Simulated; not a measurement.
# Mn8V, a composed functional: a self-consistent calculation at fixed positions

Program: an electronic-structure code (development build), plane waves with its own PAW datasets. The system is an isolated atom, molecule or cluster in a periodic box.

## Input

Lengths are in Å, energies in eV and positions fractional. Keys for the starting density, mixing and convergence are left out.

```yaml
crystal:
  lattice:
    - [13.963961, 0.0, 0.0]
    - [0.0, 13.110079, 0.0]
    - [0.0, 0.0, 13.718426]
  atoms:
    - { symbol: Mn, position: [0.446401727, 0.34262377, 0.409768579] }
    - { symbol: V, position: [0.502523022, 0.499098382, 0.49588658] }
    - { symbol: Mn, position: [0.321672662, 0.490578142, 0.491217988] }
    - { symbol: Mn, position: [0.56379503, 0.497014209, 0.327430013] }
    - { symbol: Mn, position: [0.438246476, 0.655208245, 0.411239688] }
    - { symbol: Mn, position: [0.558568541, 0.342850222, 0.586109838] }
    - { symbol: Mn, position: [0.433243979, 0.494387507, 0.672569987] }
    - { symbol: Mn, position: [0.678327338, 0.50631607, 0.505950103] }
    - { symbol: Mn, position: [0.551708005, 0.65737623, 0.587601796] }
kpoints:
  mp_grid: { grid: [1, 1, 1], shift: [0.0, 0.0, 0.0] }
magnetization:
  spin_polarized: false
scf:
  occupations: { method: fermi_dirac }
  lower_state_search: "off"
hamiltonian:
  pseudopotentials: { kind: paw }
  xc: { exchange: { rpbe: 0.46, slater: 0.54 }, correlation: vwn5 }
basis:
  ecutwfc: 420
```

## Result

- Free energy: -33921.8440 eV per cell, -3769.0938 eV per atom (its zero depends on the PAW datasets)
- Energy extrapolated to zero smearing: -33920.9334 eV per cell
- Valence electrons: 133
- k-points at the start of the run: 1
- Spin: not polarised

Electrons near each atom are the smooth valence density's integral over a sphere (radii in Å: Mn 1.40, V 1.40). The spheres may overlap, only waves up to 11 Å⁻¹ are summed, and the values aren't ionic charges.

| Atom | Electrons |
|---|---|
| Mn 1 | 14.00 |
| V 2 | 12.37 |
| Mn 3 | 13.96 |
| Mn 4 | 13.99 |
| Mn 5 | 13.96 |
| Mn 6 | 13.97 |
| Mn 7 | 13.92 |
| Mn 8 | 13.99 |
| Mn 9 | 13.97 |

Long-wave Fourier components of the smooth valence density, as its integral over the cell times exp(-iG·r), in electrons:

| h k l | d, Å | Re | Im |
|---|---|---|---|
| 1 0 0 | 13.964 | -108 | -0.49 |
| 0 0 1 | 13.718 | -106 | -1.00 |
| 0 1 0 | 13.110 | -104 | -1.25 |
| 1 0 1 | 9.786 | 81.8 | 1.01 |
| 1 0 -1 | 9.786 | 84.8 | -0.64 |
| 1 1 0 | 9.558 | 80.8 | 1.36 |
| 1 -1 0 | 9.558 | 81.5 | -0.71 |
| 0 1 1 | 9.478 | 81.4 | 1.68 |
| 0 1 -1 | 9.478 | 81.7 | -0.09 |
| 1 1 1 | 7.842 | -63.7 | -1.74 |
| 1 1 -1 | 7.842 | -58.4 | 0.31 |
| 1 -1 1 | 7.842 | -65.1 | 0.06 |
| 1 -1 -1 | 7.842 | -58.6 | 1.00 |
| 2 0 0 | 6.982 | 55.7 | 0.63 |

This state isn't known to be the ground state.
